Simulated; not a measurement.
# Tb6Sb6, PBE: a self-consistent calculation at fixed positions

Program: an electronic-structure code (development build), plane waves with its own PAW datasets. The cell is a known structure type with other elements put in, then strained and with its atoms displaced. It was generated, and needn't be a real material.

## Input

Lengths are in Å, energies in eV and positions fractional. Keys for the starting density, mixing and convergence are left out.

```yaml
crystal:
  lattice:
    - [3.926687, 0.003, -0.002716]
    - [1.959156, -5.478988, 0.000964]
    - [0.010084, 0.006177, -14.600567]
  atoms:
    - { symbol: Tb, position: [0.039981, 0.863241, 0.895249] }
    - { symbol: Tb, position: [0.936711, 0.141704, 0.381108] }
    - { symbol: Tb, position: [0.928529, 0.13005, 0.109677] }
    - { symbol: Tb, position: [0.066612, 0.850844, 0.605003] }
    - { symbol: Tb, position: [0.389991, 0.228207, 0.740561] }
    - { symbol: Tb, position: [0.609883, 0.794817, 0.251816] }
    - { symbol: Sb, position: [0.689984, 0.664102, 0.75418] }
    - { symbol: Sb, position: [0.303178, 0.365245, 0.253431] }
    - { symbol: Sb, position: [0.665885, 0.705597, 0.44667] }
    - { symbol: Sb, position: [0.376881, 0.288585, 0.957908] }
    - { symbol: Sb, position: [0.338584, 0.299358, 0.546739] }
    - { symbol: Sb, position: [0.643063, 0.714852, 0.050862] }
kpoints:
  mp_grid: { grid: [5, 4, 2], shift: [0.5, 0.0, 0.0] }
magnetization:
  spin_polarized: false
scf:
  occupations: { method: fermi_dirac }
  lower_state_search: "off"
hamiltonian:
  pseudopotentials: { kind: paw }
  xc: pbe
basis:
  ecutwfc: 420
```

## Result

- Free energy: -98547.6196 eV per cell, -8212.3016 eV per atom (its zero depends on the PAW datasets)
- Energy extrapolated to zero smearing: -98545.2852 eV per cell
- Valence electrons: 204
- k-points at the start of the run: 22
- Spin: not polarised

Electrons near each atom are the smooth valence density's integral over a sphere (radii in Å: Tb 1.40, Sb 1.40). The spheres may overlap, only waves up to 11 Å⁻¹ are summed, and the values aren't ionic charges.

| Atom | Electrons |
|---|---|
| Tb 1 | 16.96 |
| Tb 2 | 16.97 |
| Tb 3 | 16.96 |
| Tb 4 | 16.94 |
| Tb 5 | 16.97 |
| Tb 6 | 17.04 |
| Sb 7 | 13.33 |
| Sb 8 | 13.32 |
| Sb 9 | 13.22 |
| Sb 10 | 13.20 |
| Sb 11 | 13.22 |
| Sb 12 | 13.23 |

Long-wave Fourier components of the smooth valence density, as its integral over the cell times exp(-iG·r), in electrons:

| h k l | d, Å | Re | Im |
|---|---|---|---|
| 0 0 1 | 14.601 | -0.33 | -3.07 |
| 0 0 2 | 7.300 | -3.61 | -0.43 |
| 0 1 0 | 5.481 | 19.5 | 2.00 |
| 0 1 -1 | 5.132 | 8.69 | 2.54 |
| 0 1 1 | 5.130 | -2.64 | -1.19 |
| 0 0 3 | 4.867 | 6.64 | 0.79 |
| 0 1 -2 | 4.385 | 6.17 | 1.29 |
| 0 1 2 | 4.381 | 3.70 | 0.31 |
| 1 0 0 | 3.698 | -3.12 | 3.13 |
| 1 1 0 | 3.695 | -11.4 | 6.77 |
| 0 0 4 | 3.650 | 12.2 | -2.73 |
| 0 1 -3 | 3.641 | 14.9 | -6.00 |
| 0 1 3 | 3.638 | -11.9 | -3.88 |
| 1 0 1 | 3.587 | 18.2 | 3.07 |

This state isn't known to be the ground state.
